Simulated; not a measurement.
# Sr2Ga2H2Si2, r2SCAN: a self-consistent calculation at fixed positions

Program: an electronic-structure code (development build), plane waves with its own PAW datasets. The cell is strained, with displaced atoms. It was generated, and needn't be a real material.

## Input

Lengths are in Å, energies in eV and positions fractional. Keys for the starting density, mixing and convergence are left out.

```yaml
crystal:
  lattice:
    - [6.306569, 3.689807, 0.139801]
    - [-2.18435, 3.832112, 0.056379]
    - [0.049822, 0.106525, 4.803576]
  atoms:
    - { symbol: Sr, position: [0.986063, 0.973424, 0.006313] }
    - { symbol: Sr, position: [0.46848, 0.484141, 0.020189] }
    - { symbol: Ga, position: [0.313863, 0.029166, 0.597296] }
    - { symbol: Ga, position: [0.855376, 0.491917, 0.536332] }
    - { symbol: H, position: [0.30083, 0.997401, 0.850635] }
    - { symbol: H, position: [0.850443, 0.483995, 0.88218] }
    - { symbol: Si, position: [0.15384, 0.467993, 0.439719] }
    - { symbol: Si, position: [0.649636, 0.030077, 0.449703] }
kpoints:
  mp_grid: { grid: [3, 4, 4], shift: [0.5, 0.0, 0.0] }
magnetization:
  spin_polarized: false
scf:
  occupations: { method: fermi_dirac }
  lower_state_search: "off"
hamiltonian:
  pseudopotentials: { kind: paw }
  xc: r2scan
basis:
  ecutwfc: 500
```

## Result

- Free energy: -16001.9724 eV per cell, -2000.2466 eV per atom (its zero depends on the PAW datasets)
- Energy extrapolated to zero smearing: -16001.9678 eV per cell
- Valence electrons: 56
- k-points at the start of the run: 26
- Spin: not polarised

Electrons near each atom are the smooth valence density's integral over a sphere (radii in Å: Sr 1.40, Ga 1.40, H 0.66, Si 1.40). The spheres may overlap, only waves up to 11 Å⁻¹ are summed, and the values aren't ionic charges.

| Atom | Electrons |
|---|---|
| Sr 1 | 8.04 |
| Sr 2 | 8.02 |
| Ga 3 | 12.69 |
| Ga 4 | 12.31 |
| H 5 | 0.96 |
| H 6 | 0.69 |
| Si 7 | 3.47 |
| Si 8 | 3.18 |

Long-wave Fourier components of the smooth valence density, as the integral over the cell of the density times exp(-iG·r), in electrons:

| h k l | d, Å | Re | Im |
|---|---|---|---|
| 1 0 0 | 7.302 | 3.04 | -2.66 |
| 0 0 1 | 4.800 | -9.43 | 7.20 |
| 0 1 0 | 4.410 | -0.23 | -3.06 |
| 1 0 1 | 4.085 | 1.09 | -1.04 |
| 1 0 -1 | 3.941 | -5.99 | -0.46 |
| 1 1 0 | 3.792 | -3.13 | -12.0 |
| 1 -1 0 | 3.757 | -0.29 | -15.8 |
| 2 0 0 | 3.651 | -0.80 | 17.9 |
| 0 1 1 | 3.291 | 2.40 | 6.57 |
| 0 1 -1 | 3.205 | 0.54 | -1.20 |
| 1 1 1 | 3.040 | 27.0 | 8.78 |
| 1 -1 -1 | 2.962 | 8.69 | 14.9 |
| 2 0 1 | 2.962 | 9.00 | -13.9 |
| 1 -1 1 | 2.955 | 25.1 | 8.33 |

This state isn't known to be the ground state.
